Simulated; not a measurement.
# In4O6, a composed functional: a self-consistent calculation at fixed positions

Program: an electronic-structure code (development build), plane waves with its own PAW datasets. The cell is strained, with displaced atoms. It was generated, and needn't be a real material.

## Input

Lengths are in Å, energies in eV and positions fractional. Keys for the starting density, mixing and convergence are left out.

```yaml
crystal:
  lattice:
    - [2.650962, 4.681904, -0.107938]
    - [-2.838639, 4.79026, -0.140881]
    - [0.091598, -3.284018, 4.899234]
  atoms:
    - { symbol: In, position: [0.365626, 0.317633, 0.08335] }
    - { symbol: In, position: [0.1052, 0.169665, 0.443004] }
    - { symbol: In, position: [0.623695, 0.591307, 0.89274] }
    - { symbol: In, position: [0.903388, 0.748368, 0.546626] }
    - { symbol: O, position: [0.596259, 0.90731, 0.723581] }
    - { symbol: O, position: [0.278152, 0.555939, 0.769952] }
    - { symbol: O, position: [0.931595, 0.318995, 0.733044] }
    - { symbol: O, position: [0.463796, 0.039756, 0.269202] }
    - { symbol: O, position: [0.755322, 0.419626, 0.24669] }
    - { symbol: O, position: [0.002359, 0.771881, 0.205992] }
kpoints:
  mp_grid: { grid: [4, 4, 4], shift: [0.0, 0.0, 0.5] }
magnetization:
  spin_polarized: false
scf:
  occupations: { method: cold, width: 0.0125 }
  lower_state_search: "off"
hamiltonian:
  pseudopotentials: { kind: paw }
  xc: { exchange: rpw86, correlation: pbe }
basis:
  ecutwfc: 420
```

## Result

- Free energy: -26017.0705 eV per cell, -2601.7071 eV per atom (its zero depends on the PAW datasets)
- Energy extrapolated to zero smearing: -26017.0705 eV per cell
- Valence electrons: 88
- k-points at the start of the run: 32
- Spin: not polarised

Electrons near each atom are the smooth valence density's integral over a sphere (radii in Å: In 1.40, O 0.95). The spheres may overlap, only waves up to 11 Å⁻¹ are summed, and the values aren't ionic charges.

| Atom | Electrons |
|---|---|
| In 1 | 11.57 |
| In 2 | 12.01 |
| In 3 | 12.52 |
| In 4 | 12.08 |
| O 5 | 5.66 |
| O 6 | 5.99 |
| O 7 | 5.84 |
| O 8 | 5.64 |
| O 9 | 5.87 |
| O 10 | 5.64 |

Long-wave Fourier components of the smooth valence density, as its integral over the cell times exp(-iG·r), in electrons:

| h k l | d, Å | Re | Im |
|---|---|---|---|
| 0 0 1 | 4.811 | -2.33 | 0.73 |
| 1 1 -1 | 4.564 | 1.42 | 2.53 |
| 0 1 0 | 4.530 | -9.07 | -1.01 |
| 1 0 0 | 4.419 | 2.08 | 3.22 |
| 0 1 -1 | 4.081 | -3.54 | 5.62 |
| 1 0 -1 | 3.949 | -15.1 | 0.20 |
| 1 1 0 | 3.864 | -12.9 | -2.07 |
| 1 1 -2 | 2.943 | -23.0 | -4.32 |
| 0 1 1 | 2.842 | -20.7 | -8.87 |
| 1 0 1 | 2.832 | -22.4 | -3.01 |
| 1 2 -1 | 2.781 | 15.4 | 11.9 |
| 1 -1 0 | 2.743 | 12.6 | -5.34 |
| 2 1 -1 | 2.688 | 10.1 | 7.76 |
| 0 1 -2 | 2.518 | 0.71 | 0.44 |

This state isn't known to be the ground state.
